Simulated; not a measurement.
# Sr3Ga2, PBE: a self-consistent calculation at fixed positions

Program: an electronic-structure code (development build), plane waves with its own PAW datasets. The cell is a known structure type with other elements put in, at an estimated volume. It was generated, and needn't be a real material.

## Input

Lengths are in Å, energies in eV and positions fractional. Keys for the starting density, mixing and convergence are left out.

```yaml
crystal:
  lattice:
    - [2.689037, 4.657545, 0.0]
    - [-2.689037, 4.657545, 0.0]
    - [-2.689037, 1.552511, 5.704428]
  atoms:
    - { symbol: Sr, position: [0.405, 0.19, 0.215] }
    - { symbol: Sr, position: [0.595, 0.81, 0.785] }
    - { symbol: Sr, position: [0.0, 0.0, 0.0] }
    - { symbol: Ga, position: [0.8013, 0.3974, 0.4039] }
    - { symbol: Ga, position: [0.1987, 0.6026, 0.5961] }
kpoints:
  mp_grid: { grid: [4, 5, 3], shift: [0.5, 0.0, 0.0] }
magnetization:
  spin_polarized: false
scf:
  occupations: { method: fermi_dirac, width: 0.025 }
  lower_state_search: "off"
hamiltonian:
  pseudopotentials: { kind: paw }
  xc: pbe
basis:
  ecutwfc: 420
```

## Result

- Free energy: -18198.2945 eV per cell, -3639.6589 eV per atom (its zero depends on the PAW datasets)
- Energy extrapolated to zero smearing: -18198.2900 eV per cell
- Valence electrons: 56
- k-points at the start of the run: 30
- Spin: not polarised

Electrons near each atom are the smooth valence density's integral over a sphere (radii in Å: Sr 1.40, Ga 1.40). The spheres may overlap, only waves up to 11 Å⁻¹ are summed, and the values aren't ionic charges.

| Atom | Electrons |
|---|---|
| Sr 1 | 8.14 |
| Sr 2 | 8.14 |
| Sr 3 | 8.12 |
| Ga 4 | 11.79 |
| Ga 5 | 11.79 |

Long-wave Fourier components of the smooth valence density, as its integral over the cell times exp(-iG·r), in electrons:

| h k l | d, Å | Re | Im |
|---|---|---|---|
| 0 0 1 | 5.704 | -8.07 | 0.00 |
| 1 0 0 | 4.494 | 2.53 | 0.00 |
| 0 1 1 | 4.494 | 2.54 | 0.00 |
| 1 1 0 | 4.494 | 2.53 | 0.00 |
| 1 0 -1 | 4.091 | -6.13 | 0.00 |
| 0 1 0 | 4.091 | -6.11 | 0.00 |
| 1 1 1 | 4.091 | -6.13 | 0.00 |
| 1 0 1 | 3.151 | 2.92 | 0.00 |
| 0 1 2 | 3.151 | 2.96 | 0.00 |
| 1 1 -1 | 3.151 | 2.94 | 0.00 |
| 0 0 2 | 2.852 | 2.64 | 0.00 |
| 0 1 -1 | 2.758 | 29.3 | 0.00 |
| 1 0 -2 | 2.758 | 29.4 | 0.00 |
| 1 1 2 | 2.758 | 29.4 | 0.00 |

This state isn't known to be the ground state.
